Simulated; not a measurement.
# Fe2C2Ho, r2SCAN +U with spin-orbit coupling: a self-consistent calculation at fixed positions

Program: an electronic-structure code (development build), plane waves with its own PAW datasets. The cell is a known structure type with other elements put in, then strained and with its atoms displaced. It was generated, and needn't be a real material.

## Input

Lengths are in Å, energies in eV and positions fractional. Keys for the starting density, mixing and convergence are left out.

```yaml
crystal:
  lattice:
    - [0.045251, 3.571263, -0.009862]
    - [3.508711, 0.045251, 0.010501]
    - [1.762994, 1.821392, -4.813197]
  atoms:
    - { symbol: Fe, position: [0.748149, 0.250278, 0.490987] }
    - { symbol: Fe, position: [0.292212, 0.725089, 0.504034] }
    - { symbol: C, position: [0.357388, 0.353656, 0.235312] }
    - { symbol: C, position: [0.627313, 0.60231, 0.74202] }
    - { symbol: Ho, position: [0.012698, 0.01955, 0.998955] }
kpoints:
  mp_grid: { grid: [5, 5, 4], shift: [0.5, 0.0, 0.0] }
magnetization:
  noncollinear: true
  spin_orbit: true
scf:
  occupations: { method: fermi_dirac, width: 0.0103 }
hamiltonian:
  pseudopotentials: { kind: paw_fr }
  xc: r2scan
  hubbard:
    projectors: all-electron-ortho-atomic
    sites: [{ species: Ho, l: f, u_eff: 1.8 }]
basis:
  ecutwfc: 500
```

## Result

- Free energy: -20777.1234 eV per cell, -4155.4247 eV per atom (its zero depends on the PAW datasets)
- Energy extrapolated to zero smearing: -20777.1221 eV per cell
- Valence electrons: 61
- k-points at the start of the run: 51
- Spin: spinor wavefunctions, with every site's spin moment under 0.01 μB

Electrons near each atom are the smooth valence density's integral over a sphere (radii in Å: Fe 1.40, C 1.06, Ho 1.40). The spheres may overlap, only waves up to 11 Å⁻¹ are summed, and the values aren't ionic charges.

| Atom | Electrons |
|---|---|
| Fe 1 | 16.23 |
| Fe 2 | 16.25 |
| C 3 | 3.58 |
| C 4 | 3.63 |
| Ho 5 | 18.93 |

Eigenvalues of the Hubbard occupation matrices (spin and orbital together):

- Ho 5 4f: 0.05 0.05 0.17 0.17 0.99 0.99 0.99 0.99 0.99 0.99 1.00 1.00 1.00 1.00

Long-wave Fourier components of the smooth valence density, as its integral over the cell times exp(-iG·r), in electrons:

| h k l | d, Å | Re | Im |
|---|---|---|---|
| 0 0 1 | 4.813 | -10.4 | -0.32 |
| 1 0 1 | 3.354 | 14.9 | -2.02 |
| 1 0 0 | 3.341 | 7.68 | -0.90 |
| 0 1 0 | 3.302 | 8.76 | -2.44 |
| 0 1 1 | 3.289 | 11.6 | -2.37 |
| 1 1 1 | 2.535 | -5.20 | -0.64 |
| 1 -1 0 | 2.471 | -4.12 | 4.19 |
| 0 0 2 | 2.407 | 27.4 | 0.24 |
| 1 0 2 | 2.393 | 8.99 | 0.07 |
| 1 0 -1 | 2.380 | 15.5 | -1.32 |
| 0 1 -1 | 2.375 | 15.7 | -1.15 |
| 0 1 2 | 2.361 | 13.3 | -0.59 |
| 1 1 0 | 2.243 | 28.8 | -3.11 |
| 1 1 2 | 2.243 | 29.1 | -2.25 |

A later search on this cell and these settings reached a state 1022 meV per atom lower, so the state above isn't the ground state. An open f shell has many self-consistent states, and a run often ends in a higher one.
